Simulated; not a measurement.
# Sr2Ir2P6, a composed functional: a self-consistent calculation at fixed positions

Program: an electronic-structure code (development build), plane waves with its own PAW datasets. The cell is a slab in vacuum. It was generated, and needn't be a real material.

## Input

Lengths are in Å, energies in eV and positions fractional. Keys for the starting density, mixing and convergence are left out.

```yaml
crystal:
  lattice:
    - [3.707143, 0.0, 0.0]
    - [1.875036, 5.804336, 0.0]
    - [0.0, 0.0, 25.14714498]
  atoms:
    - { symbol: Sr, position: [0.205549, 0.47092, 0.42036883] }
    - { symbol: Sr, position: [0.754361, 0.519171, 0.58341115] }
    - { symbol: Ir, position: [0.020274, 0.948921, 0.50390035] }
    - { symbol: Ir, position: [0.024529, 0.011512, 0.33801054] }
    - { symbol: P, position: [0.897148, 0.160859, 0.42664534] }
    - { symbol: P, position: [0.066388, 0.871038, 0.59913213] }
    - { symbol: P, position: [0.626645, 0.725098, 0.49477322] }
    - { symbol: P, position: [0.439867, 0.244296, 0.66198946] }
    - { symbol: P, position: [0.322988, 0.237662, 0.52719456] }
    - { symbol: P, position: [0.645691, 0.729889, 0.35660167] }
kpoints:
  mp_grid: { grid: [5, 3, 1], shift: [0.5, 0.0, 0.0] }
magnetization:
  spin_polarized: false
scf:
  occupations: { method: fermi_dirac }
  lower_state_search: "off"
hamiltonian:
  pseudopotentials: { kind: paw }
  xc: { exchange: r2scan, correlation: pbesol }
efield:
  axis: 3
  dipole_correction: true
basis:
  ecutwfc: 500
```

## Result

- Free energy: -35612.8458 eV per cell, -3561.2846 eV per atom (its zero depends on the PAW datasets)
- Energy extrapolated to zero smearing: -35612.7147 eV per cell
- Valence electrons: 84
- k-points at the start of the run: 8
- Spin: not polarised

Electrons near each atom are the smooth valence density's integral over a sphere (radii in Å: Sr 1.40, Ir 1.40, P 1.39). The spheres may overlap, only waves up to 11 Å⁻¹ are summed, and the values aren't ionic charges.

| Atom | Electrons |
|---|---|
| Sr 1 | 8.34 |
| Sr 2 | 8.32 |
| Ir 3 | 16.38 |
| Ir 4 | 15.73 |
| P 5 | 4.83 |
| P 6 | 4.29 |
| P 7 | 4.97 |
| P 8 | 3.84 |
| P 9 | 4.48 |
| P 10 | 4.35 |

Long-wave Fourier components of the smooth valence density, as its integral over the cell times exp(-iG·r), in electrons:

| h k l | d, Å | Re | Im |
|---|---|---|---|
| 0 0 1 | 25.147 | -66.7 | -12.0 |
| 0 0 2 | 12.574 | 29.1 | 12.1 |
| 0 0 3 | 8.382 | -0.03 | -0.15 |
| 0 0 4 | 6.287 | -4.63 | -12.1 |
| 0 1 0 | 5.804 | 17.0 | 2.65 |
| 0 1 1 | 5.656 | -9.57 | -14.2 |
| 0 1 -1 | 5.656 | -13.2 | 7.46 |
| 0 1 2 | 5.270 | 0.83 | 15.1 |
| 0 1 -2 | 5.270 | 1.30 | -6.15 |
| 0 0 5 | 5.029 | -7.11 | 13.6 |
| 0 1 3 | 4.772 | -2.33 | -4.19 |
| 0 1 -3 | 4.772 | 5.56 | -4.82 |
| 0 1 4 | 4.265 | 14.8 | -7.81 |
| 0 1 -4 | 4.265 | 1.50 | 14.6 |

This state isn't known to be the ground state.
